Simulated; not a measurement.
# Ga2Ge2Li2, PBE: a self-consistent calculation at fixed positions

Program: an electronic-structure code (development build), plane waves with its own PAW datasets. The cell is strained, with displaced atoms. It was generated, and needn't be a real material.

## Input

Lengths are in Å, energies in eV and positions fractional. Keys for the starting density, mixing and convergence are left out.

```yaml
crystal:
  lattice:
    - [3.914344, 0.034304, 0.107795]
    - [-1.927464, 3.557531, -0.138101]
    - [0.175132, -0.157967, 6.987401]
  atoms:
    - { symbol: Ga, position: [0.327388, 0.660739, 0.059355] }
    - { symbol: Ga, position: [0.667953, 0.318373, 0.561635] }
    - { symbol: Ge, position: [0.317807, 0.656878, 0.444409] }
    - { symbol: Ge, position: [0.675736, 0.339111, 0.948376] }
    - { symbol: Li, position: [0.990721, 0.991277, 0.240761] }
    - { symbol: Li, position: [0.994275, 0.994564, 0.751777] }
kpoints:
  mp_grid: { grid: [5, 5, 3], shift: [0.5, 0.0, 0.5] }
magnetization:
  spin_polarized: false
scf:
  occupations: { method: fermi_dirac }
  lower_state_search: "off"
hamiltonian:
  pseudopotentials: { kind: paw }
  xc: pbe
basis:
  ecutwfc: 420
```

## Result

- Free energy: -16566.5929 eV per cell, -2761.0988 eV per atom (its zero depends on the PAW datasets)
- Energy extrapolated to zero smearing: -16566.5846 eV per cell
- Valence electrons: 60
- k-points at the start of the run: 38
- Spin: not polarised

Electrons near each atom are the smooth valence density's integral over a sphere (radii in Å: Ga 1.40, Ge 1.40, Li 1.40). The spheres may overlap, only waves up to 11 Å⁻¹ are summed, and the values aren't ionic charges.

| Atom | Electrons |
|---|---|
| Ga 1 | 12.29 |
| Ga 2 | 12.25 |
| Ge 3 | 13.14 |
| Ge 4 | 13.17 |
| Li 5 | 2.81 |
| Li 6 | 2.82 |

Long-wave Fourier components of the smooth valence density, as the integral over the cell of the density times exp(-iG·r), in electrons:

| h k l | d, Å | Re | Im |
|---|---|---|---|
| 0 0 1 | 6.974 | 0.34 | -0.14 |
| 0 1 0 | 3.571 | -16.9 | -0.58 |
| 0 0 2 | 3.487 | 26.7 | -0.59 |
| 1 0 0 | 3.457 | -14.5 | -0.13 |
| 1 -1 0 | 3.403 | -17.5 | 0.46 |
| 0 1 -1 | 3.241 | -12.6 | -1.19 |
| 1 -1 1 | 3.144 | 12.3 | -1.70 |
| 1 0 1 | 3.128 | -12.0 | 1.62 |
| 0 1 1 | 3.120 | 10.9 | -0.06 |
| 1 0 -1 | 3.068 | 11.8 | 1.91 |
| 1 -1 -1 | 2.979 | -10.2 | -1.23 |
| 0 1 -2 | 2.556 | -15.8 | 0.00 |
| 1 -1 2 | 2.523 | -16.9 | 0.46 |
| 1 0 2 | 2.486 | -14.2 | 0.34 |

This state isn't known to be the ground state.
